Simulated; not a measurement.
# O8Li2Fe2P2, PBE: a self-consistent calculation at fixed positions

Program: an electronic-structure code (development build), plane waves with its own PAW datasets. The cell is disordered. It was generated, and needn't be a real material.

## Input

Lengths are in Å, energies in eV and positions fractional. Keys for the starting density, mixing and convergence are left out.

```yaml
crystal:
  lattice:
    - [5.493514, 0.337182, -0.169342]
    - [-0.687038, 5.421459, 1.711505]
    - [-1.270699, 0.341704, 4.917531]
  atoms:
    - { symbol: O, position: [0.961327, 0.337028, 0.685203] }
    - { symbol: O, position: [0.258485, 0.831062, 0.433846] }
    - { symbol: O, position: [0.584055, 0.376969, 0.754246] }
    - { symbol: O, position: [0.142607, 0.600669, 0.722756] }
    - { symbol: Li, position: [0.178607, 0.486881, 0.219172] }
    - { symbol: Li, position: [0.928172, 0.075225, 0.419064] }
    - { symbol: Fe, position: [0.44534, 0.157394, 0.149106] }
    - { symbol: Fe, position: [0.678379, 0.67276, 0.36464] }
    - { symbol: P, position: [0.381062, 0.096276, 0.643019] }
    - { symbol: P, position: [0.069982, 0.946207, 0.964402] }
    - { symbol: O, position: [0.433689, 0.674784, 0.931019] }
    - { symbol: O, position: [0.737825, 0.449818, 0.071807] }
    - { symbol: O, position: [0.696368, 0.874642, 0.900624] }
    - { symbol: O, position: [0.874502, 0.682979, 0.808049] }
kpoints:
  mp_grid: { grid: [4, 4, 4], shift: [0.0, 0.5, 0.0] }
magnetization:
  spin_polarized: false
scf:
  occupations: { method: fermi_dirac }
  lower_state_search: "off"
hamiltonian:
  pseudopotentials: { kind: paw }
  xc: pbe
basis:
  ecutwfc: 420
```

## Result

- Free energy: -15392.4880 eV per cell, -1099.4634 eV per atom (its zero depends on the PAW datasets)
- Energy extrapolated to zero smearing: -15392.2603 eV per cell
- Valence electrons: 96
- k-points at the start of the run: 32
- Spin: not polarised

Electrons near each atom are the smooth valence density's integral over a sphere (radii in Å: O 0.95, Li 1.40, Fe 1.40, P 1.39). The spheres may overlap, only waves up to 11 Å⁻¹ are summed, and the values aren't ionic charges.

| Atom | Electrons |
|---|---|
| O 1 | 5.41 |
| O 2 | 5.48 |
| O 3 | 5.46 |
| O 4 | 5.38 |
| Li 5 | 2.91 |
| Li 6 | 2.94 |
| Fe 7 | 15.46 |
| Fe 8 | 15.20 |
| P 9 | 4.56 |
| P 10 | 4.54 |
| O 11 | 5.45 |
| O 12 | 5.43 |
| O 13 | 5.55 |
| O 14 | 5.48 |

Long-wave Fourier components of the smooth valence density, as its integral over the cell times exp(-iG·r), in electrons:

| h k l | d, Å | Re | Im |
|---|---|---|---|
| 1 0 0 | 5.291 | -15.3 | 9.47 |
| 0 1 0 | 5.288 | -7.29 | 9.77 |
| 0 0 1 | 4.531 | 6.43 | -0.61 |
| 0 1 1 | 4.348 | 0.30 | -14.7 |
| 1 0 -1 | 4.015 | -9.00 | -14.1 |
| 1 1 0 | 3.814 | -12.7 | -6.62 |
| 1 -1 -1 | 3.808 | 6.75 | 2.21 |
| 1 -1 0 | 3.671 | 3.01 | -15.2 |
| 1 0 1 | 3.059 | -7.91 | 14.5 |
| 1 1 1 | 3.039 | -7.96 | 17.1 |
| 0 1 -1 | 2.936 | 4.01 | 0.25 |
| 1 1 -1 | 2.810 | 1.82 | 1.55 |
| 0 2 1 | 2.788 | -9.65 | 2.29 |
| 2 0 0 | 2.645 | -1.38 | -2.39 |

This state isn't known to be the ground state.
